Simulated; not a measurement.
# Cd2F4, CAM-B3LYP: a self-consistent calculation at fixed positions

Program: an electronic-structure code (development build), plane waves with its own PAW datasets. The cell is strained, with displaced atoms. It was generated, and needn't be a real material.

## Input

Lengths are in Å, energies in eV and positions fractional. Keys for the starting density, mixing and convergence are left out.

```yaml
crystal:
  lattice:
    - [-2.631982, 5.231551, 2.61416]
    - [2.646081, 0.02111, 2.586039]
    - [2.664198, 2.630387, 0.002993]
  atoms:
    - { symbol: Cd, position: [0.031328, 0.015654, 0.955075] }
    - { symbol: Cd, position: [0.482262, 0.503633, 0.007733] }
    - { symbol: F, position: [0.144152, 0.391388, 0.264629] }
    - { symbol: F, position: [0.656182, 0.864086, 0.238955] }
    - { symbol: F, position: [0.390005, 0.107274, 0.733815] }
    - { symbol: F, position: [0.874594, 0.640928, 0.737535] }
kpoints:
  mp_grid: { grid: [2, 4, 4], shift: [0, 0, 0] }
magnetization:
  spin_polarized: false
scf:
  occupations: { method: fermi_dirac }
hamiltonian:
  pseudopotentials: { kind: paw }
  xc: cam_b3lyp
basis:
  ecutwfc: 420
```

## Result

The hybrid ran on the mesh above. Its free energy and density were then corrected to a 3×6×6 mesh, by adding the change that a BLYP run showed between the two meshes.

- Free energy: -19791.9941 eV per cell, -3298.6657 eV per atom (its zero depends on the PAW datasets)
- Valence electrons: 68
- k-points at the start of the run: 20
- Spin: not polarised

Electrons near each atom are the smooth valence density's integral over a sphere (radii in Å: Cd 1.40, F 0.96). The spheres may overlap, only waves up to 11 Å⁻¹ are summed, and the values aren't ionic charges.

| Atom | Electrons |
|---|---|
| Cd 1 | 18.71 |
| Cd 2 | 18.76 |
| F 3 | 6.83 |
| F 4 | 6.75 |
| F 5 | 6.81 |
| F 6 | 6.75 |

Long-wave Fourier components of the smooth valence density, as its integral over the cell times exp(-iG·r), in electrons:

| h k l | d, Å | Re | Im |
|---|---|---|---|
| 1 0 0 | 6.053 | -0.26 | -4.53 |
| 0 1 1 | 3.194 | 0.15 | 5.68 |
| 1 0 1 | 3.161 | -0.58 | 0.41 |
| 0 1 0 | 3.123 | 0.10 | 0.51 |
| 1 1 1 | 3.037 | 29.7 | 0.12 |
| 0 0 1 | 3.032 | 25.5 | 3.10 |
| 2 0 0 | 3.027 | 23.3 | -1.73 |
| 1 -1 0 | 3.005 | 27.8 | 0.42 |
| 1 -1 -1 | 2.651 | 3.53 | 0.40 |
| 2 0 1 | 2.618 | 4.34 | 4.06 |
| 1 1 0 | 2.591 | 3.60 | -0.28 |
| 1 0 -1 | 2.411 | -1.37 | -5.91 |
| 2 1 1 | 2.402 | 0.10 | -5.12 |
| 2 -1 0 | 2.400 | 0.60 | -3.58 |

This state isn't known to be the ground state.
